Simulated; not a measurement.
# Cu3S4, PBEsol: a self-consistent calculation at fixed positions

Program: an electronic-structure code (development build), plane waves with its own PAW datasets. The cell is a known structure type with other elements put in, at an estimated volume. It was generated, and needn't be a real material.

## Input

Lengths are in Å, energies in eV and positions fractional. Keys for the starting density, mixing and convergence are left out.

```yaml
crystal:
  lattice:
    - [3.48943863, 0.0, 0.0]
    - [-1.74471932, 3.02194474, 0.0]
    - [-1.74471932, 1.0073116, 11.56442237]
  atoms:
    - { symbol: Cu, position: [0.5, 0.5, 0.5] }
    - { symbol: Cu, position: [0.4171, 0.5829, 0.2513] }
    - { symbol: Cu, position: [0.5829, 0.4171, 0.7487] }
    - { symbol: S, position: [0.2888, 0.7112, 0.8664] }
    - { symbol: S, position: [0.7112, 0.2888, 0.1336] }
    - { symbol: S, position: [0.127, 0.873, 0.381] }
    - { symbol: S, position: [0.873, 0.127, 0.619] }
kpoints:
  mp_grid: { grid: [6, 6, 2], shift: [0.5, 0.5, 0.5] }
magnetization:
  spin_polarized: false
scf:
  occupations: { method: fermi_dirac }
  lower_state_search: "off"
hamiltonian:
  pseudopotentials: { kind: paw }
  xc: pbesol
basis:
  ecutwfc: 420
```

## Result

- Free energy: -23305.2636 eV per cell, -3329.3234 eV per atom (its zero depends on the PAW datasets)
- Energy extrapolated to zero smearing: -23305.1597 eV per cell
- Valence electrons: 81
- k-points at the start of the run: 21
- Spin: not polarised

Electrons near each atom are the smooth valence density's integral over a sphere (radii in Å: Cu 1.40, S 1.32). The spheres may overlap, only waves up to 11 Å⁻¹ are summed, and the values aren't ionic charges.

| Atom | Electrons |
|---|---|
| Cu 1 | 18.56 |
| Cu 2 | 18.47 |
| Cu 3 | 18.47 |
| S 4 | 5.06 |
| S 5 | 5.06 |
| S 6 | 5.32 |
| S 7 | 5.32 |

Long-wave Fourier components of the smooth valence density, as its integral over the cell times exp(-iG·r), in electrons:

| h k l | d, Å | Re | Im |
|---|---|---|---|
| 0 0 1 | 11.564 | -19.6 | 0.00 |
| 0 0 2 | 5.782 | -17.7 | 0.00 |
| 0 0 3 | 3.855 | -16.5 | 0.00 |
| 0 1 0 | 3.010 | -37.3 | 0.00 |
| 1 0 0 | 3.010 | -37.3 | 0.00 |
| 1 -1 -1 | 3.010 | -37.3 | 0.00 |
| 0 1 1 | 2.977 | 24.4 | 0.00 |
| 1 0 -1 | 2.977 | 24.4 | 0.00 |
| 1 -1 0 | 2.977 | 24.4 | 0.00 |
| 0 0 4 | 2.891 | 33.5 | 0.00 |
| 0 1 -1 | 2.854 | -1.78 | 0.00 |
| 1 0 1 | 2.854 | -1.78 | 0.00 |
| 1 -1 -2 | 2.854 | -1.78 | 0.00 |
| 0 1 2 | 2.771 | 3.01 | 0.00 |

This state isn't known to be the ground state.
